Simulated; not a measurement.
# Rb4Bi4F16, r2SCAN: a self-consistent calculation at fixed positions

Program: an electronic-structure code (development build), plane waves with its own PAW datasets. The cell is disordered. It was generated, and needn't be a real material.

## Input

Lengths are in Å, energies in eV and positions fractional. Keys for the starting density, mixing and convergence are left out.

```yaml
crystal:
  lattice:
    - [8.739463, 0.358395, 0.159035]
    - [1.462521, 7.370527, 0.389907]
    - [-0.392365, -0.885569, 6.283833]
  atoms:
    - { symbol: Rb, position: [0.876688, 0.226496, 0.161041] }
    - { symbol: Rb, position: [0.839182, 0.759765, 0.33305] }
    - { symbol: Rb, position: [0.377419, 0.220339, 0.771917] }
    - { symbol: Rb, position: [0.166958, 0.843329, 0.83599] }
    - { symbol: Bi, position: [0.009944, 0.487944, 0.850568] }
    - { symbol: Bi, position: [0.26455, 0.202636, 0.263916] }
    - { symbol: Bi, position: [0.754757, 0.162375, 0.646653] }
    - { symbol: Bi, position: [0.672561, 0.637739, 0.784816] }
    - { symbol: F, position: [0.863822, 0.401142, 0.566789] }
    - { symbol: F, position: [0.156868, 0.500488, 0.166643] }
    - { symbol: F, position: [0.631822, 0.546902, 0.161232] }
    - { symbol: F, position: [0.401048, 0.74023, 0.283753] }
    - { symbol: F, position: [0.568674, 0.180067, 0.141233] }
    - { symbol: F, position: [0.280822, 0.912364, 0.447609] }
    - { symbol: F, position: [0.81092, 0.935315, 0.887605] }
    - { symbol: F, position: [0.329348, 0.601111, 0.505748] }
    - { symbol: F, position: [0.473197, 0.932153, 0.242132] }
    - { symbol: F, position: [0.605684, 0.3983, 0.943325] }
    - { symbol: F, position: [0.622158, 0.969216, 0.987876] }
    - { symbol: F, position: [0.011958, 0.189912, 0.716865] }
    - { symbol: F, position: [0.409117, 0.433282, 0.155784] }
    - { symbol: F, position: [0.686015, 0.492329, 0.439687] }
    - { symbol: F, position: [0.999942, 0.027826, 0.503819] }
    - { symbol: F, position: [0.438575, 0.565523, 0.858391] }
kpoints:
  mp_grid: { grid: [2, 3, 3], shift: [0.5, 0.0, 0.5] }
magnetization:
  spin_polarized: false
scf:
  occupations: { method: fermi_dirac }
  lower_state_search: "off"
hamiltonian:
  pseudopotentials: { kind: paw }
  xc: r2scan
basis:
  ecutwfc: 500
```

## Result

- Free energy: -75687.0844 eV per cell, -3153.6285 eV per atom (its zero depends on the PAW datasets)
- Energy extrapolated to zero smearing: -75686.8591 eV per cell
- Valence electrons: 208
- k-points at the start of the run: 9
- Spin: not polarised

Electrons near each atom are the smooth valence density's integral over a sphere (radii in Å: Rb 1.40, Bi 1.40, F 0.96). The spheres may overlap, only waves up to 11 Å⁻¹ are summed, and the values aren't ionic charges.

| Atom | Electrons |
|---|---|
| Rb 1 | 7.53 |
| Rb 2 | 7.48 |
| Rb 3 | 7.51 |
| Rb 4 | 7.48 |
| Bi 5 | 12.81 |
| Bi 6 | 12.54 |
| Bi 7 | 12.53 |
| Bi 8 | 12.55 |
| F 9 | 6.82 |
| F 10 | 6.68 |
| F 11 | 6.63 |
| F 12 | 6.45 |
| F 13 | 6.60 |
| F 14 | 6.62 |
| F 15 | 6.71 |
| F 16 | 6.54 |
| F 17 | 6.60 |
| F 18 | 6.68 |
| F 19 | 6.67 |
| F 20 | 6.75 |
| F 21 | 6.57 |
| F 22 | 6.71 |
| F 23 | 6.73 |
| F 24 | 6.69 |

Long-wave Fourier components of the smooth valence density, as its integral over the cell times exp(-iG·r), in electrons:

| h k l | d, Å | Re | Im |
|---|---|---|---|
| 1 0 0 | 8.499 | -14.0 | 15.0 |
| 0 1 0 | 7.285 | -16.3 | -14.4 |
| 0 0 1 | 6.326 | 9.03 | 2.64 |
| 1 1 0 | 6.300 | 11.2 | -15.2 |
| 1 0 -1 | 5.142 | 7.00 | -16.4 |
| 1 0 1 | 5.009 | -38.1 | 27.7 |
| 0 1 -1 | 4.999 | -11.9 | 3.20 |
| 1 -1 0 | 4.989 | 4.24 | 7.35 |
| 1 1 -1 | 4.696 | -17.5 | 11.1 |
| 0 1 1 | 4.580 | -10.2 | -6.49 |
| 1 1 1 | 4.263 | -14.7 | 34.3 |
| 2 0 0 | 4.250 | -10.1 | 6.23 |
| 2 1 0 | 4.109 | -2.32 | 3.95 |
| 1 -1 1 | 4.005 | -1.06 | 2.54 |

This state isn't known to be the ground state.
